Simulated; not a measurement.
# ZnO4C4H4, PBE: a self-consistent calculation at fixed positions

Program: an electronic-structure code (development build), plane waves with its own PAW datasets. The cell is strained, with displaced atoms. It was generated, and needn't be a real material.

## Input

Lengths are in Å, energies in eV and positions fractional. Keys for the starting density, mixing and convergence are left out.

```yaml
crystal:
  lattice:
    - [3.802107, 2.987608, 0.005617]
    - [3.821964, -3.012777, 0.026072]
    - [1.970593, 0.01368, -5.906713]
  atoms:
    - { symbol: Zn, position: [0.981342, 0.015803, 0.009651] }
    - { symbol: O, position: [0.801995, 0.198797, 0.722543] }
    - { symbol: O, position: [0.771157, 0.194184, 0.249871] }
    - { symbol: C, position: [0.384583, 0.433865, 0.572502] }
    - { symbol: C, position: [0.59622, 0.598281, 0.424784] }
    - { symbol: H, position: [0.236555, 0.541486, 0.653394] }
    - { symbol: H, position: [0.458245, 0.777509, 0.343549] }
    - { symbol: H, position: [0.308073, 0.291044, 0.510284] }
    - { symbol: H, position: [0.666206, 0.699563, 0.511598] }
    - { symbol: C, position: [0.529607, 0.209892, 0.748209] }
    - { symbol: C, position: [0.82212, 0.44122, 0.233728] }
    - { symbol: O, position: [0.404377, 0.029186, 0.899651] }
    - { symbol: O, position: [0.973376, 0.602115, 0.110493] }
kpoints:
  mp_grid: { grid: [4, 4, 3], shift: [0.0, 0.5, 0.0] }
magnetization:
  spin_polarized: false
scf:
  occupations: { method: fermi_dirac }
  lower_state_search: "off"
hamiltonian:
  pseudopotentials: { kind: paw }
  xc: pbe
basis:
  ecutwfc: 420
```

## Result

- Free energy: -6653.4739 eV per cell, -511.8057 eV per atom (its zero depends on the PAW datasets)
- Energy extrapolated to zero smearing: -6653.4739 eV per cell
- Valence electrons: 56
- k-points at the start of the run: 24
- Spin: not polarised

Electrons near each atom are the smooth valence density's integral over a sphere (radii in Å: Zn 1.40, O 0.95, C 1.06, H 0.66). The spheres may overlap, only waves up to 11 Å⁻¹ are summed, and the values aren't ionic charges.

| Atom | Electrons |
|---|---|
| Zn 1 | 11.72 |
| O 2 | 5.93 |
| O 3 | 5.99 |
| C 4 | 5.07 |
| C 5 | 4.87 |
| H 6 | 1.16 |
| H 7 | 0.91 |
| H 8 | 0.93 |
| H 9 | 1.04 |
| C 10 | 5.54 |
| C 11 | 5.78 |
| O 12 | 5.97 |
| O 13 | 6.08 |

Long-wave Fourier components of the smooth valence density, as its integral over the cell times exp(-iG·r), in electrons:

| h k l | d, Å | Re | Im |
|---|---|---|---|
| 0 0 1 | 5.915 | 9.75 | -0.89 |
| 0 1 0 | 4.640 | 5.68 | -11.2 |
| 1 0 0 | 4.601 | 5.06 | 11.2 |
| 0 1 1 | 4.055 | 21.3 | 7.64 |
| 1 0 1 | 4.054 | 21.7 | -8.71 |
| 1 1 1 | 3.635 | -4.46 | -0.08 |
| 1 1 0 | 3.621 | 10.8 | 1.26 |
| 0 1 -1 | 3.347 | 8.70 | -5.93 |
| 1 0 -1 | 3.319 | 7.66 | 7.04 |
| 1 -1 0 | 3.000 | -2.35 | -0.95 |
| 0 0 2 | 2.957 | 1.50 | -3.26 |
| 1 0 2 | 2.756 | 6.53 | -19.2 |
| 1 1 2 | 2.750 | 5.98 | -3.44 |
| 0 1 2 | 2.748 | 3.99 | 16.5 |

This state isn't known to be the ground state.
